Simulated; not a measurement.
# Os2P4, r2SCAN: a self-consistent calculation at fixed positions

Program: an electronic-structure code (development build), plane waves with its own PAW datasets. The cell is a crystal's, with a point defect. It was generated, and needn't be a real material.

## Input

Lengths are in Å, energies in eV and positions fractional. Keys for the starting density, mixing and convergence are left out.

```yaml
crystal:
  lattice:
    - [5.039438, -0.011528, -0.048326]
    - [-0.013318, 5.755416, -0.057546]
    - [-0.027603, -0.028452, 2.901633]
  atoms:
    - { symbol: Os, position: [0.97651, 0.985734, 0.00386] }
    - { symbol: P, position: [0.494897, 0.50215, 0.487489] }
    - { symbol: P, position: [0.148636, 0.364315, 0.012824] }
    - { symbol: P, position: [0.848067, 0.618722, 0.975888] }
    - { symbol: P, position: [0.656664, 0.139321, 0.48928] }
    - { symbol: Os, position: [0.337047, 0.86736, 0.498681] }
kpoints:
  mp_grid: { grid: [4, 3, 6], shift: [0.0, 0.0, 0.0] }
magnetization:
  spin_polarized: false
scf:
  occupations: { method: tetrahedron }
  lower_state_search: "off"
hamiltonian:
  pseudopotentials: { kind: paw }
  xc: r2scan
basis:
  ecutwfc: 500
```

## Result

- Free energy: -25829.1290 eV per cell, -4304.8548 eV per atom (its zero depends on the PAW datasets)
- Valence electrons: 52
- k-points at the start of the run: 38
- Spin: not polarised

Electrons near each atom are the smooth valence density's integral over a sphere (radii in Å: Os 1.40, P 1.39). The spheres may overlap, only waves up to 11 Å⁻¹ are summed, and the values aren't ionic charges.

| Atom | Electrons |
|---|---|
| Os 1 | 15.67 |
| P 2 | 5.28 |
| P 3 | 5.04 |
| P 4 | 5.22 |
| P 5 | 5.28 |
| Os 6 | 15.39 |

Long-wave Fourier components of the smooth valence density, as the integral over the cell of the density times exp(-iG·r), in electrons:

| h k l | d, Å | Re | Im |
|---|---|---|---|
| 0 1 0 | 5.755 | 16.1 | 8.18 |
| 1 0 0 | 5.039 | 4.74 | -6.34 |
| 1 -1 0 | 3.800 | 1.08 | -1.07 |
| 1 1 0 | 3.782 | 12.0 | -5.87 |
| 0 0 1 | 2.901 | 0.08 | -0.43 |
| 0 2 0 | 2.877 | 9.05 | 8.60 |
| 0 1 -1 | 2.611 | 1.42 | -3.94 |
| 0 1 1 | 2.570 | 1.07 | -4.41 |
| 1 0 -1 | 2.535 | 14.6 | 6.55 |
| 2 0 0 | 2.519 | 3.67 | 7.89 |
| 1 -2 0 | 2.504 | -2.22 | 3.53 |
| 1 0 1 | 2.493 | 13.8 | 6.48 |
| 1 2 0 | 2.493 | 15.0 | -0.19 |
| 1 1 -1 | 2.333 | 1.91 | 7.36 |

This state isn't known to be the ground state.
